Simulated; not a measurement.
# TiI2, PBE with spin-orbit coupling: a self-consistent calculation at fixed positions

Program: an electronic-structure code (development build), plane waves with its own PAW datasets. The cell is a known structure type with other elements put in, at an estimated volume. It was generated, and needn't be a real material.

## Input

Lengths are in Å, energies in eV and positions fractional. Keys for the starting density, mixing and convergence are left out.

```yaml
crystal:
  lattice:
    - [4.297953, 0.0, 0.0]
    - [-2.148976, 3.722139, 0.0]
    - [-2.148976, 1.240713, 7.247532]
  atoms:
    - { symbol: Ti, position: [0.0, 0.0, 0.0], spin: 1, spin_axis: [-0.28052, 0.16196, 0.94608] }
    - { symbol: I, position: [0.25, 0.75, 0.75] }
    - { symbol: I, position: [0.75, 0.25, 0.25] }
kpoints:
  mp_grid: { grid: [5, 5, 3], shift: [0.5, 0.5, 0.0] }
magnetization:
  noncollinear: true
  spin_orbit: true
scf:
  occupations: { method: fermi_dirac }
hamiltonian:
  pseudopotentials: { kind: paw_fr }
  xc: pbe
basis:
  ecutwfc: 420
```

## Result

- Free energy: -17533.3787 eV per cell, -5844.4596 eV per atom (its zero depends on the PAW datasets)
- Energy extrapolated to zero smearing: -17533.3184 eV per cell
- Valence electrons: 46
- k-points at the start of the run: 38
- Spin: spinor wavefunctions
- Total spin moment of the cell: about (0.3, -0.2, 2.0) μB

Electrons near each atom are the smooth valence density's integral over a sphere (radii in Å: Ti 1.40, I 1.40). The spheres may overlap, only waves up to 11 Å⁻¹ are summed, and the values aren't ionic charges. The spin moments are the program's own, under a smooth weight round each atom that overlaps its neighbours', so an atom can show some of a neighbour's spin and they needn't add up to the total.

| Atom | Electrons | Spin moment (x, y, z), μB |
|---|---|---|
| Ti 1 | 10.47 | 0.25, -0.14, 1.44 |
| I 2 | 15.08 | 0.00, 0.00, -0.01 |
| I 3 | 15.08 | 0.00, 0.00, -0.01 |

Long-wave Fourier components of the smooth valence density, as its integral over the cell times exp(-iG·r), in electrons:

| h k l | d, Å | Re | Im |
|---|---|---|---|
| 0 0 1 | 7.247 | 10.7 | 0.00 |
| 0 1 0 | 3.669 | 8.30 | 0.00 |
| 1 0 0 | 3.669 | 8.30 | 0.00 |
| 1 -1 -1 | 3.669 | 8.30 | 0.00 |
| 0 0 2 | 3.624 | -15.1 | 0.00 |
| 0 1 1 | 3.522 | -14.8 | 0.00 |
| 1 0 -1 | 3.522 | -14.8 | 0.00 |
| 1 -1 0 | 3.522 | -14.8 | 0.00 |
| 0 1 -1 | 3.071 | 28.0 | 0.00 |
| 1 0 1 | 3.071 | 28.0 | 0.00 |
| 1 -1 -2 | 3.071 | 28.0 | 0.00 |
| 0 1 2 | 2.828 | 6.90 | 0.00 |
| 1 0 -2 | 2.828 | 6.90 | 0.00 |
| 1 -1 1 | 2.828 | 6.90 | 0.00 |

This state isn't known to be the ground state.
